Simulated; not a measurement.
# O8S4As2Li2, BLYP: a self-consistent calculation at fixed positions

Program: an electronic-structure code (development build), plane waves with its own PAW datasets. The cell is a known structure type with other elements put in, at an estimated volume. It was generated, and needn't be a real material.

## Input

Lengths are in Å, energies in eV and positions fractional. Keys for the starting density, mixing and convergence are left out.

```yaml
crystal:
  lattice:
    - [5.279516, 0.0, 0.0]
    - [2.639758, -5.414956, 0.0]
    - [0.0, 0.0, -7.256236]
  atoms:
    - { symbol: O, position: [0.3648, 0.2704, 0.3687] }
    - { symbol: O, position: [0.6352, 0.7296, 0.8687] }
    - { symbol: S, position: [0.3953, 0.2094, 0.0] }
    - { symbol: S, position: [0.6047, 0.7906, 0.5] }
    - { symbol: O, position: [0.1687, 0.6626, 0.5136] }
    - { symbol: O, position: [0.8313, 0.3374, 0.0136] }
    - { symbol: As, position: [0.3031, 0.3938, 0.5543] }
    - { symbol: As, position: [0.6969, 0.6062, 0.0543] }
    - { symbol: Li, position: [0.7932, 0.4136, 0.7661] }
    - { symbol: Li, position: [0.2068, 0.5864, 0.2661] }
    - { symbol: O, position: [0.1039, 0.3212, 0.6587] }
    - { symbol: O, position: [0.8961, 0.6788, 0.1587] }
    - { symbol: O, position: [0.5749, 0.3212, 0.6587] }
    - { symbol: O, position: [0.4251, 0.6788, 0.1587] }
    - { symbol: S, position: [0.9357, 0.1286, 0.3484] }
    - { symbol: S, position: [0.0643, 0.8714, 0.8484] }
kpoints:
  mp_grid: { grid: [4, 4, 3], shift: [0.0, 0.5, 0.0] }
magnetization:
  spin_polarized: false
scf:
  occupations: { method: fermi_dirac }
  lower_state_search: "off"
hamiltonian:
  pseudopotentials: { kind: paw }
  xc: blyp
basis:
  ecutwfc: 420
```

## Result

- Free energy: -18295.7144 eV per cell, -1143.4822 eV per atom (its zero depends on the PAW datasets)
- Energy extrapolated to zero smearing: -18295.3938 eV per cell
- Valence electrons: 108
- k-points at the start of the run: 12
- Spin: not polarised

Electrons near each atom are the smooth valence density's integral over a sphere (radii in Å: O 0.95, S 1.32, As 1.40, Li 1.40). The spheres may overlap, only waves up to 11 Å⁻¹ are summed, and the values aren't ionic charges.

| Atom | Electrons |
|---|---|
| O 1 | 5.99 |
| O 2 | 5.99 |
| S 3 | 4.66 |
| S 4 | 4.66 |
| O 5 | 6.03 |
| O 6 | 6.03 |
| As 7 | 20.37 |
| As 8 | 20.37 |
| Li 9 | 5.61 |
| Li 10 | 5.61 |
| O 11 | 6.02 |
| O 12 | 6.02 |
| O 13 | 6.02 |
| O 14 | 6.02 |
| S 15 | 4.64 |
| S 16 | 4.64 |

Long-wave Fourier components of the smooth valence density, as its integral over the cell times exp(-iG·r), in electrons:

| h k l | d, Å | Re | Im |
|---|---|---|---|
| 0 1 0 | 5.415 | -32.5 | 0.00 |
| 1 0 0 | 4.746 | -8.54 | 0.00 |
| 1 1 0 | 4.746 | -8.54 | 0.00 |
| 0 1 1 | 4.340 | 10.4 | 17.8 |
| 0 1 -1 | 4.340 | -10.4 | 17.8 |
| 1 0 1 | 3.972 | 1.65 | 29.6 |
| 1 0 -1 | 3.972 | -1.65 | 29.6 |
| 1 1 1 | 3.972 | -1.65 | -29.6 |
| 1 1 -1 | 3.972 | 1.65 | -29.6 |
| 0 0 2 | 3.628 | 17.8 | -16.8 |
| 0 1 2 | 3.014 | -10.0 | 19.1 |
| 0 1 -2 | 3.014 | -10.0 | -19.1 |
| 1 2 0 | 2.980 | 17.3 | 0.00 |
| 1 -1 0 | 2.980 | 17.3 | 0.00 |

This state isn't known to be the ground state.
